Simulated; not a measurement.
# Eu2BiO2, r2SCAN: a self-consistent calculation at fixed positions

Program: an electronic-structure code (development build), plane waves with its own PAW datasets. The cell is a known structure type with other elements put in, at an estimated volume. It was generated, and needn't be a real material.

## Input

Lengths are in Å, energies in eV and positions fractional. Keys for the starting density, mixing and convergence are left out.

```yaml
crystal:
  lattice:
    - [0.0, 4.09717, 0.0]
    - [4.09717, 0.0, 0.0]
    - [2.048585, 2.048585, -6.975549]
  atoms:
    - { symbol: Eu, position: [0.344, 0.344, 0.312], spin: 7.0 }
    - { symbol: Eu, position: [0.656, 0.656, 0.688], spin: 7.0 }
    - { symbol: Bi, position: [0.0, 0.0, 0.0], spin: 0.0 }
    - { symbol: O, position: [0.25, 0.75, 0.5], spin: 0.0 }
    - { symbol: O, position: [0.75, 0.25, 0.5], spin: 0.0 }
kpoints:
  mp_grid: { grid: [5, 5, 3], shift: [0.5, 0.5, 0.5] }
magnetization:
  spin_polarized: true
  magnetic_field: -239.77
scf:
  occupations: { method: fermi_dirac, width: 0.1037 }
hamiltonian:
  pseudopotentials: { kind: paw }
  xc: r2scan
basis:
  ecutwfc: 500
```

## Result

- Free energy: -31114.8323 eV per cell, -6222.9665 eV per atom (its zero depends on the PAW datasets)
- Energy extrapolated to zero smearing: -31114.7205 eV per cell
- Valence electrons: 61
- k-points at the start of the run: 24
- Spin: collinear
- Total spin moment of the cell: about -12.6 μB

Electrons near each atom are the smooth valence density's integral over a sphere (radii in Å: Eu 1.40, Bi 1.40, O 0.95). The spheres may overlap, only waves up to 11 Å⁻¹ are summed, and the values aren't ionic charges. The spin moments are the program's own, from other spheres that don't overlap.

| Atom | Electrons | Spin moment, μB |
|---|---|---|
| Eu 1 | 14.67 | -6.30 |
| Eu 2 | 14.67 | -6.30 |
| Bi 3 | 12.83 | 0.07 |
| O 4 | 5.63 | 0.21 |
| O 5 | 5.63 | 0.21 |

Long-wave Fourier components of the smooth valence density, as its integral over the cell times exp(-iG·r), in electrons:

| h k l | d, Å | Re | Im |
|---|---|---|---|
| 0 0 1 | 6.976 | -9.91 | 0.00 |
| 0 1 0 | 3.931 | -2.95 | 0.00 |
| 0 1 1 | 3.931 | -2.94 | 0.00 |
| 1 0 0 | 3.931 | -2.95 | 0.00 |
| 1 0 1 | 3.931 | -2.94 | 0.00 |
| 0 0 2 | 3.488 | 3.57 | 0.00 |
| 0 1 2 | 3.074 | 27.4 | 0.00 |
| 0 1 -1 | 3.074 | 27.4 | 0.00 |
| 1 0 2 | 3.074 | 27.4 | 0.00 |
| 1 0 -1 | 3.074 | 27.4 | 0.00 |
| 1 1 1 | 2.897 | 17.3 | 0.00 |
| 1 -1 0 | 2.897 | 17.3 | 0.00 |
| 1 1 0 | 2.676 | 8.70 | 0.00 |
| 1 1 2 | 2.676 | 8.70 | 0.00 |

This state isn't known to be the ground state.
